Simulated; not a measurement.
# Na4C9O6BrNH4, a composed functional: a self-consistent calculation at fixed positions

Program: an electronic-structure code (development build), plane waves with its own PAW datasets. The cell is a stack of two films. It was generated, and needn't be a real material.

## Input

Lengths are in Å, energies in eV and positions fractional. Keys for the starting density, mixing and convergence are left out.

```yaml
crystal:
  lattice:
    - [4.703295, -0.021959, -0.005199]
    - [0.554334, -6.210099, 0.016173]
    - [-0.012853, -0.031291, 11.573974]
  atoms:
    - { symbol: Na, position: [0.660627, 0.822655, 0.374736] }
    - { symbol: Na, position: [0.641871, 0.33547, 0.379016] }
    - { symbol: Na, position: [0.15219, 0.053082, 0.24333] }
    - { symbol: Na, position: [0.6409, 0.529522, 0.104605] }
    - { symbol: C, position: [0.15299, 0.550834, 0.230272] }
    - { symbol: C, position: [0.671296, 0.02527, 0.103124] }
    - { symbol: O, position: [0.969073, 0.537914, 0.293414] }
    - { symbol: O, position: [0.627401, 0.09696, 0.22557] }
    - { symbol: O, position: [0.877122, 0.046964, 0.037004] }
    - { symbol: O, position: [0.188459, 0.510998, 0.128287] }
    - { symbol: O, position: [0.324597, 0.640263, 0.285263] }
    - { symbol: O, position: [0.486629, 0.938268, 0.04441] }
    - { symbol: Br, position: [0.767039, 0.352731, 0.555376] }
    - { symbol: "N", position: [0.548797, 0.618127, 0.904628] }
    - { symbol: C, position: [0.978785, 0.152853, 0.649169] }
    - { symbol: C, position: [0.039067, 0.964512, 0.604636] }
    - { symbol: C, position: [0.027821, 0.207292, 0.753803] }
    - { symbol: H, position: [0.983393, 0.90818, 0.517867] }
    - { symbol: H, position: [0.979319, 0.380505, 0.781243] }
    - { symbol: C, position: [0.211073, 0.808145, 0.675792] }
    - { symbol: C, position: [0.201193, 0.075519, 0.811458] }
    - { symbol: H, position: [0.245451, 0.66829, 0.636173] }
    - { symbol: H, position: [0.238979, 0.129477, 0.902573] }
    - { symbol: C, position: [0.290848, 0.888461, 0.773922] }
    - { symbol: C, position: [0.440844, 0.715986, 0.84474] }
kpoints:
  mp_grid: { grid: [4, 3, 2], shift: [0.0, 0.5, 0.5] }
magnetization:
  spin_polarized: false
scf:
  occupations: { method: fermi_dirac, width: 0.0151 }
  lower_state_search: "off"
hamiltonian:
  pseudopotentials: { kind: paw }
  xc: { exchange: r2scan, correlation: pbesol }
basis:
  ecutwfc: 500
```

## Result

- Free energy: -14895.5570 eV per cell, -595.8223 eV per atom (its zero depends on the PAW datasets)
- Energy extrapolated to zero smearing: -14895.5549 eV per cell
- Valence electrons: 124
- k-points at the start of the run: 12
- Spin: not polarised

Electrons near each atom are the smooth valence density's integral over a sphere (radii in Å: Na 1.40, C 1.06, O 0.95, Br 1.40, N 1.02, H 0.66). The spheres may overlap, only waves up to 11 Å⁻¹ are summed, and the values aren't ionic charges.

| Atom | Electrons |
|---|---|
| Na 1 | 8.29 |
| Na 2 | 8.72 |
| Na 3 | 8.27 |
| Na 4 | 8.34 |
| C 5 | 7.35 |
| C 6 | 5.59 |
| O 7 | 6.30 |
| O 8 | 5.76 |
| O 9 | 5.98 |
| O 10 | 6.10 |
| O 11 | 6.19 |
| O 12 | 5.98 |
| Br 13 | 6.46 |
| N 14 | 5.67 |
| C 15 | 5.02 |
| C 16 | 4.83 |
| C 17 | 5.12 |
| H 18 | 0.87 |
| H 19 | 0.82 |
| C 20 | 4.89 |
| C 21 | 5.11 |
| H 22 | 1.02 |
| H 23 | 0.81 |
| C 24 | 5.16 |
| C 25 | 5.47 |

Long-wave Fourier components of the smooth valence density, as its integral over the cell times exp(-iG·r), in electrons:

| h k l | d, Å | Re | Im |
|---|---|---|---|
| 0 0 1 | 11.574 | 6.78 | -26.4 |
| 0 1 0 | 6.207 | 5.74 | 3.54 |
| 0 0 2 | 5.787 | -20.1 | -5.86 |
| 0 1 1 | 5.483 | 4.29 | 16.9 |
| 0 1 -1 | 5.458 | 2.14 | -5.58 |
| 1 0 0 | 4.683 | -3.98 | 4.18 |
| 1 0 -1 | 4.345 | -20.7 | -14.1 |
| 1 0 1 | 4.337 | 1.22 | 3.11 |
| 0 1 2 | 4.244 | -7.52 | -6.21 |
| 0 1 -2 | 4.221 | 6.40 | 4.21 |
| 1 1 0 | 3.919 | 17.1 | -16.9 |
| 0 0 3 | 3.858 | 9.04 | -2.97 |
| 1 1 1 | 3.713 | 12.4 | 6.68 |
| 1 1 -1 | 3.710 | -22.7 | -11.7 |

This state isn't known to be the ground state.
